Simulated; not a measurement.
# Hg2La2Cs2Se5S, PBE: a self-consistent calculation at fixed positions

Program: an electronic-structure code (development build), plane waves with its own PAW datasets. The cell is a crystal's, with a point defect. It was generated, and needn't be a real material.

## Input

Lengths are in Å, energies in eV and positions fractional. Keys for the starting density, mixing and convergence are left out.

```yaml
crystal:
  lattice:
    - [4.316852, 0.002372, -0.010953]
    - [2.154186, -7.687724, -0.000362]
    - [0.028391, 0.007419, -11.146951]
  atoms:
    - { symbol: Hg, position: [0.491357, 0.11075, 0.768704] }
    - { symbol: Hg, position: [0.524693, 0.893413, 0.249947] }
    - { symbol: La, position: [0.983716, 0.974917, 0.003109] }
    - { symbol: La, position: [0.988881, 0.995754, 0.499346] }
    - { symbol: Cs, position: [0.736129, 0.494709, 0.725443] }
    - { symbol: Cs, position: [0.313019, 0.483796, 0.250941] }
    - { symbol: Se, position: [0.428533, 0.215293, 0.96479] }
    - { symbol: Se, position: [0.592619, 0.734342, 0.455516] }
    - { symbol: Se, position: [0.606873, 0.777591, 0.047617] }
    - { symbol: Se, position: [0.480217, 0.246031, 0.552055] }
    - { symbol: S, position: [0.074573, 0.84162, 0.756923] }
    - { symbol: Se, position: [0.958104, 0.146654, 0.261457] }
kpoints:
  mp_grid: { grid: [4, 3, 2], shift: [0.5, 0.0, 0.0] }
magnetization:
  spin_polarized: false
scf:
  occupations: { method: fermi_dirac }
  lower_state_search: "off"
hamiltonian:
  pseudopotentials: { kind: paw }
  xc: pbe
basis:
  ecutwfc: 420
```

## Result

- Free energy: -79728.6488 eV per cell, -6644.0541 eV per atom (its zero depends on the PAW datasets)
- Energy extrapolated to zero smearing: -79728.6488 eV per cell
- Valence electrons: 166
- k-points at the start of the run: 12
- Spin: not polarised

Electrons near each atom are the smooth valence density's integral over a sphere (radii in Å: Hg 1.40, La 1.40, Cs 1.40, Se 1.40, S 1.32). The spheres may overlap, only waves up to 11 Å⁻¹ are summed, and the values aren't ionic charges.

| Atom | Electrons |
|---|---|
| Hg 1 | 18.69 |
| Hg 2 | 18.70 |
| La 3 | 8.41 |
| La 4 | 8.28 |
| Cs 5 | 6.71 |
| Cs 6 | 6.71 |
| Se 7 | 15.29 |
| Se 8 | 15.08 |
| Se 9 | 15.34 |
| Se 10 | 15.17 |
| S 11 | 5.22 |
| Se 12 | 15.05 |

Long-wave Fourier components of the smooth valence density, as its integral over the cell times exp(-iG·r), in electrons:

| h k l | d, Å | Re | Im |
|---|---|---|---|
| 0 0 1 | 11.147 | 0.44 | -10.7 |
| 0 1 0 | 7.689 | 48.7 | -7.05 |
| 0 1 -1 | 6.333 | -13.4 | 6.59 |
| 0 1 1 | 6.325 | 30.6 | -5.60 |
| 0 0 2 | 5.573 | -1.36 | 1.38 |
| 0 1 -2 | 4.515 | -8.83 | 4.05 |
| 0 1 2 | 4.510 | -6.03 | 13.2 |
| 1 0 0 | 4.157 | -49.9 | 12.5 |
| 1 1 0 | 4.155 | -23.5 | 0.71 |
| 1 0 1 | 3.902 | 4.44 | -12.2 |
| 1 1 1 | 3.899 | -40.1 | -0.52 |
| 1 0 -1 | 3.889 | -6.32 | 4.40 |
| 1 1 -1 | 3.888 | 17.3 | 8.22 |
| 0 2 0 | 3.845 | -27.0 | -9.64 |

This state isn't known to be the ground state.
